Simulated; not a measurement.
# O3Cr, a composed functional: a self-consistent calculation at fixed positions

Program: an electronic-structure code (development build), plane waves with its own PAW datasets. The system is an isolated atom, molecule or cluster in a periodic box.

## Input

Lengths are in Å, energies in eV and positions fractional. Keys for the starting density, mixing and convergence are left out.

```yaml
crystal:
  lattice:
    - [13.403906, 0.0, 0.0]
    - [0.0, 13.403906, 0.0]
    - [0.0, 0.0, 13.403906]
  atoms:
    - { symbol: O, position: [0.5, 0.5, 0.5] }
    - { symbol: Cr, position: [0.475162647, 0.5, 0.378093894] }
    - { symbol: O, position: [0.352796727, 0.5, 0.359059516] }
    - { symbol: O, position: [0.524493178, 0.599697062, 0.323477664] }
kpoints:
  mp_grid: { grid: [1, 1, 1], shift: [0.0, 0.0, 0.0] }
magnetization:
  spin_polarized: false
scf:
  occupations: { method: fermi_dirac }
  lower_state_search: "off"
hamiltonian:
  pseudopotentials: { kind: paw }
  xc: { exchange: { b88: 0.44, pbe: 0.56 }, correlation: pbe }
basis:
  ecutwfc: 420
```

## Result

- Free energy: -5080.7457 eV per cell, -1270.1864 eV per atom (its zero depends on the PAW datasets)
- Energy extrapolated to zero smearing: -5080.7421 eV per cell
- Valence electrons: 32
- k-points at the start of the run: 1
- Spin: not polarised

Electrons near each atom are the smooth valence density's integral over a sphere (radii in Å: O 0.95, Cr 1.40). The spheres may overlap, only waves up to 11 Å⁻¹ are summed, and the values aren't ionic charges.

| Atom | Electrons |
|---|---|
| O 1 | 5.53 |
| Cr 2 | 15.48 |
| O 3 | 5.54 |
| O 4 | 5.53 |

Long-wave Fourier components of the smooth valence density, as its integral over the cell times exp(-iG·r), in electrons:

| h k l | d, Å | Re | Im |
|---|---|---|---|
| 0 0 1 | 13.404 | -22.1 | -19.2 |
| 0 1 0 | 13.404 | -30.2 | 3.73 |
| 1 0 0 | 13.404 | -28.6 | -6.03 |
| 0 1 1 | 9.478 | 24.5 | 16.1 |
| 0 1 -1 | 9.478 | 17.9 | -19.4 |
| 1 0 1 | 9.478 | 15.7 | 20.8 |
| 1 0 -1 | 9.478 | 24.3 | -12.7 |
| 1 1 0 | 9.478 | 26.4 | 2.47 |
| 1 -1 0 | 9.478 | 27.5 | 9.71 |
| 1 1 1 | 7.739 | -17.7 | -17.4 |
| 1 1 -1 | 7.739 | -20.1 | 12.4 |
| 1 -1 1 | 7.739 | -11.8 | -21.6 |
| 1 -1 -1 | 7.739 | -27.0 | 10.2 |
| 0 0 2 | 6.702 | 1.73 | 22.4 |

This state isn't known to be the ground state.
